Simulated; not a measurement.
# Sb2Ni2Ho, PBE: a self-consistent calculation at fixed positions

Program: an electronic-structure code (development build), plane waves with its own PAW datasets. The cell is a known structure type with other elements put in, then strained and with its atoms displaced. It was generated, and needn't be a real material.

## Input

Lengths are in Å, energies in eV and positions fractional. Keys for the starting density, mixing and convergence are left out.

```yaml
crystal:
  lattice:
    - [-0.089686, 4.418715, 0.007978]
    - [4.337963, -0.089686, -0.152047]
    - [2.29913, 2.155332, -4.755456]
  atoms:
    - { symbol: Sb, position: [0.337811, 0.368284, 0.261426] }
    - { symbol: Sb, position: [0.650317, 0.641861, 0.780463] }
    - { symbol: Ni, position: [0.740785, 0.20971, 0.503033] }
    - { symbol: Ni, position: [0.30459, 0.742231, 0.495071] }
    - { symbol: Ho, position: [0.019486, 0.955209, 0.025614] }
kpoints:
  mp_grid: { grid: [5, 5, 4], shift: [0.0, 0.0, 0.0] }
magnetization:
  spin_polarized: true
scf:
  occupations: { method: fermi_dirac, width: 0.0669 }
hamiltonian:
  pseudopotentials: { kind: paw }
  xc: pbe
basis:
  ecutwfc: 420
```

## Result

- Free energy: -35967.2198 eV per cell, -7193.4440 eV per atom (its zero depends on the PAW datasets)
- Energy extrapolated to zero smearing: -35967.1863 eV per cell
- Valence electrons: 87
- k-points at the start of the run: 51
- Spin: collinear
- Total spin moment of the cell: about 3.5 μB

Electrons near each atom are the smooth valence density's integral over a sphere (radii in Å: Sb 1.40, Ni 1.38, Ho 1.40). The spheres may overlap, only waves up to 11 Å⁻¹ are summed, and the values aren't ionic charges. The spin moments are the program's own, from other spheres that don't overlap.

| Atom | Electrons | Spin moment, μB |
|---|---|---|
| Sb 1 | 13.79 | 0.00 |
| Sb 2 | 13.76 | 0.00 |
| Ni 3 | 18.05 | 0.00 |
| Ni 4 | 17.86 | 0.00 |
| Ho 5 | 18.93 | 3.51 |

Long-wave Fourier components of the smooth valence density, as its integral over the cell times exp(-iG·r), in electrons:

| h k l | d, Å | Re | Im |
|---|---|---|---|
| 0 0 1 | 4.674 | -13.7 | -3.11 |
| 0 1 1 | 4.039 | -3.57 | 4.39 |
| 1 0 0 | 3.995 | -2.26 | -1.52 |
| 1 0 1 | 3.990 | 1.94 | -3.44 |
| 0 1 0 | 3.823 | 4.24 | 5.26 |
| 1 -1 0 | 3.155 | 4.49 | 3.87 |
| 1 1 1 | 3.029 | 3.97 | -2.55 |
| 1 -1 -1 | 2.683 | 35.5 | -10.8 |
| 0 1 2 | 2.620 | 21.9 | -2.83 |
| 1 1 2 | 2.602 | 42.2 | -2.98 |
| 1 -1 1 | 2.552 | 36.8 | -13.7 |
| 1 0 -1 | 2.548 | 29.5 | 1.67 |
| 1 0 2 | 2.544 | 13.8 | -6.17 |
| 1 1 0 | 2.487 | 31.0 | 2.04 |

This state isn't known to be the ground state. An open f shell has many self-consistent states, and a run often ends in a higher one.
